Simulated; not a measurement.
# Rb2NaBeF6, a composed functional: a self-consistent calculation at fixed positions

Program: an electronic-structure code (development build), plane waves with its own PAW datasets. The cell is a known structure type with other elements put in, at an estimated volume. It was generated, and needn't be a real material.

## Input

Lengths are in Å, energies in eV and positions fractional. Keys for the starting density, mixing and convergence are left out.

```yaml
crystal:
  lattice:
    - [0.0, 4.126684, 4.126684]
    - [4.126684, 0.0, 4.126684]
    - [4.126684, 4.126684, 0.0]
  atoms:
    - { symbol: Rb, position: [0.25, 0.25, 0.25] }
    - { symbol: Rb, position: [0.75, 0.75, 0.75] }
    - { symbol: Na, position: [0.5, 0.5, 0.5] }
    - { symbol: Be, position: [0.0, 0.0, 0.0] }
    - { symbol: F, position: [0.77, 0.23, 0.23] }
    - { symbol: F, position: [0.23, 0.77, 0.23] }
    - { symbol: F, position: [0.23, 0.77, 0.77] }
    - { symbol: F, position: [0.77, 0.23, 0.77] }
    - { symbol: F, position: [0.23, 0.23, 0.77] }
    - { symbol: F, position: [0.77, 0.77, 0.23] }
kpoints:
  mp_grid: { grid: [4, 4, 4], shift: [0.0, 0.0, 0.0] }
magnetization:
  spin_polarized: false
scf:
  occupations: { method: cold, width: 0.0939 }
  lower_state_search: "off"
hamiltonian:
  pseudopotentials: { kind: paw }
  xc: { exchange: { rpbe: 0.47, b88: 0.53 }, correlation: vwn5 }
basis:
  ecutwfc: 420
```

## Result

- Free energy: -13162.7063 eV per cell, -1316.2706 eV per atom (its zero depends on the PAW datasets)
- Energy extrapolated to zero smearing: -13162.7131 eV per cell
- Valence electrons: 71
- k-points at the start of the run: 8
- Spin: not polarised

Electrons near each atom are the smooth valence density's integral over a sphere (radii in Å: Rb 1.40, Na 1.40, Be 1.31, F 0.96). The spheres may overlap, only waves up to 11 Å⁻¹ are summed, and the values aren't ionic charges.

| Atom | Electrons |
|---|---|
| Rb 1 | 7.51 |
| Rb 2 | 7.51 |
| Na 3 | 8.54 |
| Be 4 | 2.20 |
| F 5 | 6.68 |
| F 6 | 6.68 |
| F 7 | 6.68 |
| F 8 | 6.68 |
| F 9 | 6.68 |
| F 10 | 6.68 |

Long-wave Fourier components of the smooth valence density, as its integral over the cell times exp(-iG·r), in electrons:

| h k l | d, Å | Re | Im |
|---|---|---|---|
| 0 0 1 | 4.765 | -1.90 | 0.00 |
| 0 1 0 | 4.765 | -1.90 | 0.00 |
| 1 0 0 | 4.765 | -1.90 | 0.00 |
| 1 1 1 | 4.765 | -1.90 | 0.00 |
| 0 1 1 | 4.127 | 9.53 | 0.00 |
| 1 0 1 | 4.127 | 9.53 | 0.00 |
| 1 1 0 | 4.127 | 9.53 | 0.00 |
| 0 1 -1 | 2.918 | 4.85 | 0.00 |
| 1 0 -1 | 2.918 | 4.85 | 0.00 |
| 1 1 2 | 2.918 | 4.85 | 0.00 |
| 1 -1 0 | 2.918 | 4.85 | 0.00 |
| 1 2 1 | 2.918 | 4.85 | 0.00 |
| 2 1 1 | 2.918 | 4.85 | 0.00 |
| 1 1 -1 | 2.489 | -7.12 | 0.00 |

This state isn't known to be the ground state.
